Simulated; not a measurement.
# La6O18Co6, a composed functional +U: a self-consistent calculation at fixed positions

Program: an electronic-structure code (development build), plane waves with its own PAW datasets. The cell is a slab in vacuum. It was generated, and needn't be a real material.

## Input

Lengths are in Å, energies in eV and positions fractional. Keys for the starting density, mixing and convergence are left out.

```yaml
crystal:
  lattice:
    - [5.362366, 0.0, 0.0]
    - [2.625999, -4.727489, 0.0]
    - [0.0, 0.0, 29.440665]
  atoms:
    - { symbol: La, position: [0.419105, 0.421021, 0.078969] }
    - { symbol: La, position: [0.750893, 0.721931, 0.232636] }
    - { symbol: La, position: [0.051356, 0.038773, 0.387768] }
    - { symbol: La, position: [0.772907, 0.737783, 0.005148] }
    - { symbol: La, position: [0.068419, 0.081158, 0.154422] }
    - { symbol: La, position: [0.404518, 0.393943, 0.30897] }
    - { symbol: O, position: [0.321999, 0.214272, 0.002742] }
    - { symbol: O, position: [0.630939, 0.533096, 0.157109] }
    - { symbol: O, position: [0.960643, 0.833395, 0.309165] }
    - { symbol: O, position: [0.368624, 0.952421, 0.087127] }
    - { symbol: O, position: [0.70352, 0.262184, 0.240886] }
    - { symbol: O, position: [0.013882, 0.573744, 0.391533] }
    - { symbol: O, position: [0.914379, 0.453018, 0.070634] }
    - { symbol: O, position: [0.217076, 0.785631, 0.225575] }
    - { symbol: O, position: [0.55327, 0.089204, 0.377222] }
    - { symbol: O, position: [0.874691, 0.968746, 0.079617] }
    - { symbol: O, position: [0.176789, 0.299508, 0.234054] }
    - { symbol: O, position: [0.542403, 0.589901, 0.38716] }
    - { symbol: O, position: [0.111339, 0.579796, 0.150332] }
    - { symbol: O, position: [0.434162, 0.880023, 0.302685] }
    - { symbol: O, position: [0.75739, 0.216417, 0.453228] }
    - { symbol: O, position: [0.258098, 0.727173, 0.010606] }
    - { symbol: O, position: [0.599824, 0.049648, 0.164885] }
    - { symbol: O, position: [0.910122, 0.379811, 0.317286] }
    - { symbol: Co, position: [0.082026, 0.089113, 0.041609], spin: 3.0 }
    - { symbol: Co, position: [0.395563, 0.414442, 0.193611], spin: 3.0 }
    - { symbol: Co, position: [0.743408, 0.725264, 0.347447], spin: 3.0 }
    - { symbol: Co, position: [0.755303, 0.735224, 0.118744], spin: 3.0 }
    - { symbol: Co, position: [0.079382, 0.05725, 0.271234], spin: 3.0 }
    - { symbol: Co, position: [0.408266, 0.36427, 0.420459], spin: 3.0 }
kpoints:
  mp_grid: { grid: [4, 4, 1], shift: [0.0, 0.5, 0.0] }
magnetization:
  spin_polarized: true
scf:
  occupations: { method: fermi_dirac }
hamiltonian:
  pseudopotentials: { kind: paw }
  xc: { exchange: { b88: 0.79, rpw86: 0.21 }, correlation: pbesol }
  hubbard:
    projectors: all-electron-ortho-atomic
    sites: [{ species: Co, l: d, u: 3.21, j: 0.62 }]
basis:
  ecutwfc: 420
```

## Result

- Free energy: -78893.3688 eV per cell, -2629.7790 eV per atom (its zero depends on the PAW datasets)
- Energy extrapolated to zero smearing: -78893.2961 eV per cell
- Valence electrons: 276
- k-points at the start of the run: 8
- Spin: collinear

Electrons near each atom are the smooth valence density's integral over a sphere (radii in Å: La 1.40, O 0.95, Co 1.39). The spheres may overlap, only waves up to 11 Å⁻¹ are summed, and the values aren't ionic charges. The spin moments are the program's own, from other spheres that don't overlap.

| Atom | Electrons | Spin moment, μB |
|---|---|---|
| La 1 | 8.17 | 0.01 |
| La 2 | 8.20 | 0.01 |
| La 3 | 8.15 | 0.01 |
| La 4 | 8.13 | 0.01 |
| La 5 | 8.20 | 0.01 |
| La 6 | 8.21 | 0.00 |
| O 7 | 5.54 | -0.06 |
| O 8 | 5.72 | 0.00 |
| O 9 | 5.72 | 0.00 |
| O 10 | 5.71 | 0.10 |
| O 11 | 5.69 | -0.03 |
| O 12 | 5.65 | 0.09 |
| O 13 | 5.74 | 0.02 |
| O 14 | 5.72 | -0.02 |
| O 15 | 5.74 | 0.07 |
| O 16 | 5.71 | 0.01 |
| O 17 | 5.71 | -0.03 |
| O 18 | 5.64 | 0.01 |
| O 19 | 5.75 | 0.02 |
| O 20 | 5.70 | -0.01 |
| O 21 | 5.48 | 0.49 |
| O 22 | 5.60 | -0.03 |
| O 23 | 5.69 | -0.02 |
| O 24 | 5.70 | -0.01 |
| Co 25 | 17.33 | 1.86 |
| Co 26 | 17.47 | 1.82 |
| Co 27 | 17.88 | 1.47 |
| Co 28 | 17.34 | 2.10 |
| Co 29 | 17.49 | 1.89 |
| Co 30 | 17.00 | 2.29 |

Long-wave Fourier components of the smooth valence density, as its integral over the cell times exp(-iG·r), in electrons:

| h k l | d, Å | Re | Im |
|---|---|---|---|
| 0 0 1 | 29.441 | 36.9 | -185 |
| 0 0 2 | 14.720 | -22.2 | -8.72 |
| 0 0 3 | 9.814 | 32.1 | -46.5 |
| 0 0 4 | 7.360 | -16.0 | -15.7 |
| 0 0 5 | 5.888 | 22.9 | -13.0 |
| 0 0 6 | 4.907 | -6.02 | -18.3 |
| 0 1 0 | 4.728 | -1.21 | -1.67 |
| 1 0 0 | 4.688 | 3.92 | 0.56 |
| 0 1 1 | 4.668 | 14.5 | 15.8 |
| 0 1 -1 | 4.668 | 11.4 | 8.16 |
| 1 1 0 | 4.641 | -3.81 | 4.13 |
| 1 0 1 | 4.629 | 18.7 | -11.2 |
| 1 0 -1 | 4.629 | 12.3 | -8.11 |
| 1 1 1 | 4.584 | -5.32 | -14.2 |

This state isn't known to be the ground state.
